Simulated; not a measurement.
# K2Ho2S4, PBE: a self-consistent calculation at fixed positions

Program: an electronic-structure code (development build), plane waves with its own PAW datasets. The cell is a known structure type with other elements put in, at an estimated volume. It was generated, and needn't be a real material.

## Input

Lengths are in Å, energies in eV and positions fractional. Keys for the starting density, mixing and convergence are left out.

```yaml
crystal:
  lattice:
    - [2.03445055, 3.52377453, 0.0]
    - [-4.06890109, 4.69836604, 7.13555222]
    - [2.03445055, 1.17459151, 7.13555222]
  atoms:
    - { symbol: K, position: [0.0, 0.0, 0.0] }
    - { symbol: K, position: [0.5, 0.5, 0.5] }
    - { symbol: Ho, position: [0.25, 0.25, 0.25] }
    - { symbol: Ho, position: [0.75, 0.75, 0.75] }
    - { symbol: S, position: [0.146075, 0.617975, 0.089875] }
    - { symbol: S, position: [0.646075, 0.117975, 0.589875] }
    - { symbol: S, position: [0.353925, 0.882025, 0.410125] }
    - { symbol: S, position: [0.853925, 0.382025, 0.910125] }
kpoints:
  mp_grid: { grid: [5, 3, 4], shift: [0.0, 0.0, 0.5] }
magnetization:
  spin_polarized: true
scf:
  occupations: { method: fermi_dirac }
hamiltonian:
  pseudopotentials: { kind: paw }
  xc: pbe
basis:
  ecutwfc: 420
```

## Result

- Free energy: -29336.8813 eV per cell, -3667.1102 eV per atom (its zero depends on the PAW datasets)
- Energy extrapolated to zero smearing: -29336.8630 eV per cell
- Valence electrons: 84
- k-points at the start of the run: 30 (the crystal's symmetry wasn't imposed)
- Spin: collinear
- Total spin moment of the cell: about 0.0 μB

Electrons near each atom are the smooth valence density's integral over a sphere (radii in Å: K 1.40, Ho 1.40, S 1.32). The spheres may overlap, only waves up to 11 Å⁻¹ are summed, and the values aren't ionic charges. The spin moments are the program's own, from other spheres that don't overlap.

| Atom | Electrons | Spin moment, μB |
|---|---|---|
| K 1 | 7.88 | 0.00 |
| K 2 | 7.88 | 0.00 |
| Ho 3 | 18.76 | -3.79 |
| Ho 4 | 18.76 | 3.79 |
| S 5 | 5.37 | 0.02 |
| S 6 | 5.37 | -0.02 |
| S 7 | 5.37 | 0.02 |
| S 8 | 5.37 | -0.02 |

Long-wave Fourier components of the smooth valence density, as its integral over the cell times exp(-iG·r), in electrons:

| h k l | d, Å | Re | Im |
|---|---|---|---|
| 0 1 1 | 7.136 | -27.7 | 0.00 |
| 0 2 2 | 3.568 | 29.4 | 0.00 |
| 1 1 0 | 3.477 | -16.7 | 0.00 |
| 1 0 1 | 3.477 | -16.7 | 0.00 |
| 0 2 0 | 3.477 | -16.7 | 0.00 |
| 1 2 1 | 3.347 | 27.3 | 0.00 |
| 1 -1 0 | 3.347 | 27.3 | 0.00 |
| 0 1 -1 | 3.347 | 27.3 | 0.00 |
| 1 0 -1 | 2.943 | 46.3 | 0.00 |
| 1 1 2 | 2.943 | 46.3 | 0.00 |
| 0 3 1 | 2.943 | 46.3 | 0.00 |
| 1 3 2 | 2.721 | -12.1 | 0.00 |
| 1 -2 -1 | 2.721 | -12.1 | 0.00 |
| 0 0 2 | 2.721 | -12.1 | 0.00 |

This state isn't known to be the ground state. An open f shell has many self-consistent states, and a run often ends in a higher one.
